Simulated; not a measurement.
# Cl8Dy4, a composed functional +U: a self-consistent calculation at fixed positions

Program: an electronic-structure code (development build), plane waves with its own PAW datasets. The cell is a known structure type with other elements put in, at an estimated volume. It was generated, and needn't be a real material.

## Input

Lengths are in Å, energies in eV and positions fractional. Keys for the starting density, mixing and convergence are left out.

```yaml
crystal:
  lattice:
    - [9.00581, 0.0, 0.0]
    - [0.0, 7.559322, 0.0]
    - [0.0, 0.0, 4.505404]
  atoms:
    - { symbol: Cl, position: [0.832, 0.0245, 0.25] }
    - { symbol: Cl, position: [0.168, 0.9755, 0.75] }
    - { symbol: Cl, position: [0.332, 0.4755, 0.75] }
    - { symbol: Cl, position: [0.668, 0.5245, 0.25] }
    - { symbol: Cl, position: [0.4288, 0.1439, 0.25] }
    - { symbol: Cl, position: [0.5712, 0.8561, 0.75] }
    - { symbol: Cl, position: [0.9288, 0.3561, 0.75] }
    - { symbol: Cl, position: [0.0712, 0.6439, 0.25] }
    - { symbol: Dy, position: [0.11607, 0.24978, 0.25] }
    - { symbol: Dy, position: [0.88393, 0.75022, 0.75] }
    - { symbol: Dy, position: [0.61607, 0.25022, 0.75] }
    - { symbol: Dy, position: [0.38393, 0.74978, 0.25] }
kpoints:
  mp_grid: { grid: [2, 3, 4], shift: [0.5, 0.5, 0.5] }
magnetization:
  spin_polarized: false
scf:
  occupations: { method: fermi_dirac, width: 0.114 }
hamiltonian:
  pseudopotentials: { kind: paw }
  xc: { exchange: slater, correlation: lda }
  hubbard:
    projectors: all-electron-ortho-atomic
    sites: [{ species: Dy, l: f, u_eff: 3.63 }]
basis:
  ecutwfc: 420
```

## Result

- Free energy: -49920.9925 eV per cell, -4160.0827 eV per atom (its zero depends on the PAW datasets)
- Energy extrapolated to zero smearing: -49920.9920 eV per cell
- Valence electrons: 136
- k-points at the start of the run: 12 (the crystal's symmetry wasn't imposed)
- Spin: not polarised

Electrons near each atom are the smooth valence density's integral over a sphere (radii in Å: Cl 1.28, Dy 1.40). The spheres may overlap, only waves up to 11 Å⁻¹ are summed, and the values aren't ionic charges.

| Atom | Electrons |
|---|---|
| Cl 1 | 6.17 |
| Cl 2 | 6.17 |
| Cl 3 | 6.17 |
| Cl 4 | 6.17 |
| Cl 5 | 6.22 |
| Cl 6 | 6.22 |
| Cl 7 | 6.22 |
| Cl 8 | 6.22 |
| Dy 9 | 17.82 |
| Dy 10 | 17.82 |
| Dy 11 | 17.82 |
| Dy 12 | 17.82 |

Eigenvalues of the Hubbard occupation matrices (for one spin):

- Dy 9 4f: 0.00 0.00 1.00 1.00 1.00 1.00 1.00
- Dy 10 4f: 0.00 0.00 1.00 1.00 1.00 1.00 1.00
- Dy 11 4f: 0.00 0.00 1.00 1.00 1.00 1.00 1.00
- Dy 12 4f: 0.00 0.00 1.00 1.00 1.00 1.00 1.00

Long-wave Fourier components of the smooth valence density, as the integral over the cell of the density times exp(-iG·r), in electrons:

| h k l | d, Å | Re | Im |
|---|---|---|---|
| 1 1 0 | 5.790 | -1.58 | 0.00 |
| 1 -1 0 | 5.790 | -1.58 | 0.00 |
| 2 0 0 | 4.503 | 9.53 | 0.00 |
| 1 0 1 | 4.029 | -31.6 | 0.00 |
| 1 0 -1 | 4.029 | 31.6 | 0.00 |
| 2 1 0 | 3.869 | -44.7 | 0.00 |
| 2 -1 0 | 3.869 | 44.7 | 0.00 |
| 0 2 0 | 3.780 | -45.3 | 0.00 |
| 1 1 1 | 3.556 | -31.3 | 0.01 |
| 1 1 -1 | 3.556 | 31.3 | 0.01 |
| 1 -1 1 | 3.556 | 31.3 | 0.01 |
| 1 -1 -1 | 3.556 | -31.3 | 0.01 |
| 1 2 0 | 3.485 | -2.86 | 0.00 |
| 1 -2 0 | 3.485 | 2.86 | 0.00 |

This state isn't known to be the ground state. Spin polarisation was switched off, and a magnetic state may lie much lower.
